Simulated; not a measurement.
# CeSn2Ni2, PBE: a self-consistent calculation at fixed positions

Program: an electronic-structure code (development build), plane waves with its own PAW datasets. The cell is strained, with displaced atoms. It was generated, and needn't be a real material.

## Input

Lengths are in Å, energies in eV and positions fractional. Keys for the starting density, mixing and convergence are left out.

```yaml
crystal:
  lattice:
    - [0.001449, 4.391185, 0.010179]
    - [4.367226, 0.001449, 0.007496]
    - [2.175771, 2.184683, -4.971003]
  atoms:
    - { symbol: Ce, position: [0.03743, 0.016735, 0.980104] }
    - { symbol: Sn, position: [0.372838, 0.349813, 0.287876] }
    - { symbol: Sn, position: [0.636949, 0.63643, 0.732401] }
    - { symbol: Ni, position: [0.750337, 0.255554, 0.51664] }
    - { symbol: Ni, position: [0.279648, 0.78008, 0.524365] }
kpoints:
  mp_grid: { grid: [5, 5, 4], shift: [0.0, 0.0, 0.5] }
magnetization:
  spin_polarized: false
scf:
  occupations: { method: fermi_dirac }
  lower_state_search: "off"
hamiltonian:
  pseudopotentials: { kind: paw }
  xc: pbe
basis:
  ecutwfc: 420
```

## Result

- Free energy: -30305.0519 eV per cell, -6061.0104 eV per atom (its zero depends on the PAW datasets)
- Energy extrapolated to zero smearing: -30304.9196 eV per cell
- Valence electrons: 76
- k-points at the start of the run: 50
- Spin: not polarised

Electrons near each atom are the smooth valence density's integral over a sphere (radii in Å: Ce 1.40, Sn 1.40, Ni 1.38). The spheres may overlap, only waves up to 11 Å⁻¹ are summed, and the values aren't ionic charges.

| Atom | Electrons |
|---|---|
| Ce 1 | 9.30 |
| Sn 2 | 12.62 |
| Sn 3 | 12.69 |
| Ni 4 | 17.90 |
| Ni 5 | 17.98 |

Long-wave Fourier components of the smooth valence density, as the integral over the cell of the density times exp(-iG·r), in electrons:

| h k l | d, Å | Re | Im |
|---|---|---|---|
| 0 0 1 | 4.980 | -27.8 | 5.45 |
| 1 0 0 | 4.025 | -9.86 | -0.91 |
| 1 0 1 | 4.011 | -2.04 | -0.37 |
| 0 1 0 | 4.005 | -3.45 | -1.52 |
| 0 1 1 | 3.994 | -9.64 | 1.16 |
| 1 1 1 | 3.098 | -4.34 | 7.12 |
| 1 -1 0 | 3.095 | -6.38 | -2.36 |
| 1 0 -1 | 2.654 | 17.3 | -0.79 |
| 0 1 -1 | 2.647 | 14.8 | 0.52 |
| 1 0 2 | 2.642 | 12.8 | -0.72 |
| 0 1 2 | 2.639 | 18.7 | -1.67 |
| 1 1 0 | 2.637 | 25.6 | -6.38 |
| 1 -1 -1 | 2.630 | 27.0 | 2.87 |
| 1 -1 1 | 2.628 | 25.3 | -2.34 |

This state isn't known to be the ground state. Spin polarisation was switched off, and a magnetic state may lie much lower.
